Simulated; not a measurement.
# InCe, r2SCAN: a self-consistent calculation at fixed positions

Program: an electronic-structure code (development build), plane waves with its own PAW datasets. The system is an isolated atom, molecule or cluster in a periodic box.

## Input

Lengths are in Å, energies in eV and positions fractional. Keys for the starting density, mixing and convergence are left out.

```yaml
crystal:
  lattice:
    - [11.06087, 0.0, 0.0]
    - [0.0, 14.22411, 0.0]
    - [0.0, 0.0, 11.94209]
  atoms:
    - { symbol: In, position: [0.356153, 0.644751, 0.887894] }
    - { symbol: Ce, position: [0.504544, 0.430564, 0.983792] }
kpoints:
  mp_grid: { grid: [1, 1, 1], shift: [0.0, 0.0, 0.0] }
magnetization:
  spin_polarized: false
scf:
  occupations: { method: fermi_dirac }
  lower_state_search: standard
hamiltonian:
  pseudopotentials: { kind: paw }
  xc: r2scan
basis:
  ecutwfc: 500
```

## Result

- Free energy: -12195.0360 eV per cell, -6097.5180 eV per atom (its zero depends on the PAW datasets)
- Energy extrapolated to zero smearing: -12194.7165 eV per cell
- Valence electrons: 25
- k-points at the start of the run: 1
- Spin: not polarised

Electrons near each atom are the smooth valence density's integral over a sphere (radii in Å: In 1.40, Ce 1.40). The spheres may overlap, only waves up to 11 Å⁻¹ are summed, and the values aren't ionic charges.

| Atom | Electrons |
|---|---|
| In 1 | 11.25 |
| Ce 2 | 9.23 |

Long-wave Fourier components of the smooth valence density, as its integral over the cell times exp(-iG·r), in electrons:

| h k l | d, Å | Re | Im |
|---|---|---|---|
| 0 1 0 | 14.224 | -18.0 | 5.30 |
| 0 0 1 | 11.942 | 20.5 | 9.24 |
| 1 0 0 | 11.061 | -18.5 | -9.49 |
| 0 1 1 | 9.146 | -20.9 | -2.88 |
| 0 1 -1 | 9.146 | -9.31 | 8.78 |
| 1 1 0 | 8.732 | 21.5 | 4.03 |
| 1 -1 0 | 8.732 | 6.29 | 7.21 |
| 1 0 1 | 8.115 | -9.60 | -12.7 |
| 1 0 -1 | 8.115 | -21.7 | -1.05 |
| 0 2 0 | 7.112 | 3.40 | -3.97 |
| 1 1 1 | 7.048 | 17.3 | 12.2 |
| 1 1 -1 | 7.048 | 18.0 | -4.65 |
| 1 -1 1 | 7.048 | -0.45 | 3.54 |
| 1 -1 -1 | 7.048 | 13.3 | 5.22 |

This state isn't known to be the ground state.
